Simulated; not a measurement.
# In3Y3Al2C2Mg, a composed functional: a self-consistent calculation at fixed positions

Program: an electronic-structure code (development build), plane waves with its own PAW datasets. The cell is a stack of two films. It was generated, and needn't be a real material.

## Input

Lengths are in Å, energies in eV and positions fractional. Keys for the starting density, mixing and convergence are left out.

```yaml
crystal:
  lattice:
    - [3.538773, -0.000676, 0.001767]
    - [0.001054, -5.515824, -0.000169]
    - [0.005723, 0.000352, 11.456589]
  atoms:
    - { symbol: In, position: [0.764237, 0.824944, 0.12037] }
    - { symbol: In, position: [0.695899, 0.275629, 0.348567] }
    - { symbol: In, position: [0.682935, 0.749572, 0.587766] }
    - { symbol: "Y", position: [0.24076, 0.273207, 0.124647] }
    - { symbol: "Y", position: [0.184996, 0.767073, 0.377314] }
    - { symbol: "Y", position: [0.194642, 0.289039, 0.589308] }
    - { symbol: Al, position: [0.982447, 0.880242, 0.881525] }
    - { symbol: Al, position: [0.554313, 0.125883, 0.94046] }
    - { symbol: C, position: [0.000892, 0.243342, 0.862489] }
    - { symbol: C, position: [0.460651, 0.784706, 0.956874] }
    - { symbol: Mg, position: [0.489849, 0.516341, 0.782482] }
kpoints:
  mp_grid: { grid: [5, 3, 2], shift: [0.0, 0.5, 0.5] }
magnetization:
  spin_polarized: false
scf:
  occupations: { method: cold, width: 0.0197 }
  lower_state_search: "off"
hamiltonian:
  pseudopotentials: { kind: paw }
  xc: { exchange: { rpbe: 0.15, b88: 0.85 }, correlation: pbe }
basis:
  ecutwfc: 420
```

## Result

- Free energy: -31936.5634 eV per cell, -2903.3239 eV per atom (its zero depends on the PAW datasets)
- Energy extrapolated to zero smearing: -31936.5632 eV per cell
- Valence electrons: 96
- k-points at the start of the run: 15
- Spin: not polarised

Electrons near each atom are the smooth valence density's integral over a sphere (radii in Å: In 1.40, Y 1.40, Al 1.40, C 1.06, Mg 1.40). The spheres may overlap, only waves up to 11 Å⁻¹ are summed, and the values aren't ionic charges.

| Atom | Electrons |
|---|---|
| In 1 | 11.67 |
| In 2 | 11.56 |
| In 3 | 11.64 |
| Y 4 | 9.02 |
| Y 5 | 8.91 |
| Y 6 | 8.90 |
| Al 7 | 2.89 |
| Al 8 | 3.25 |
| C 9 | 3.71 |
| C 10 | 3.88 |
| Mg 11 | 9.11 |

Long-wave Fourier components of the smooth valence density, as its integral over the cell times exp(-iG·r), in electrons:

| h k l | d, Å | Re | Im |
|---|---|---|---|
| 0 0 1 | 11.457 | -4.88 | -4.86 |
| 0 0 2 | 5.728 | 2.01 | -6.04 |
| 0 1 0 | 5.516 | -4.38 | 2.30 |
| 0 1 -1 | 4.970 | 8.67 | 9.36 |
| 0 1 1 | 4.970 | 2.86 | -9.64 |
| 0 1 -2 | 3.973 | 1.91 | 10.3 |
| 0 1 2 | 3.973 | 15.1 | 3.05 |
| 0 0 3 | 3.819 | -1.04 | -4.20 |
| 1 0 0 | 3.539 | -8.23 | 6.34 |
| 1 0 1 | 3.382 | 3.09 | -7.61 |
| 1 0 -1 | 3.380 | -4.11 | 5.51 |
| 0 1 -3 | 3.140 | 0.70 | -4.77 |
| 0 1 3 | 3.140 | 2.42 | 2.05 |
| 1 0 2 | 3.012 | 6.50 | -2.63 |

This state isn't known to be the ground state.
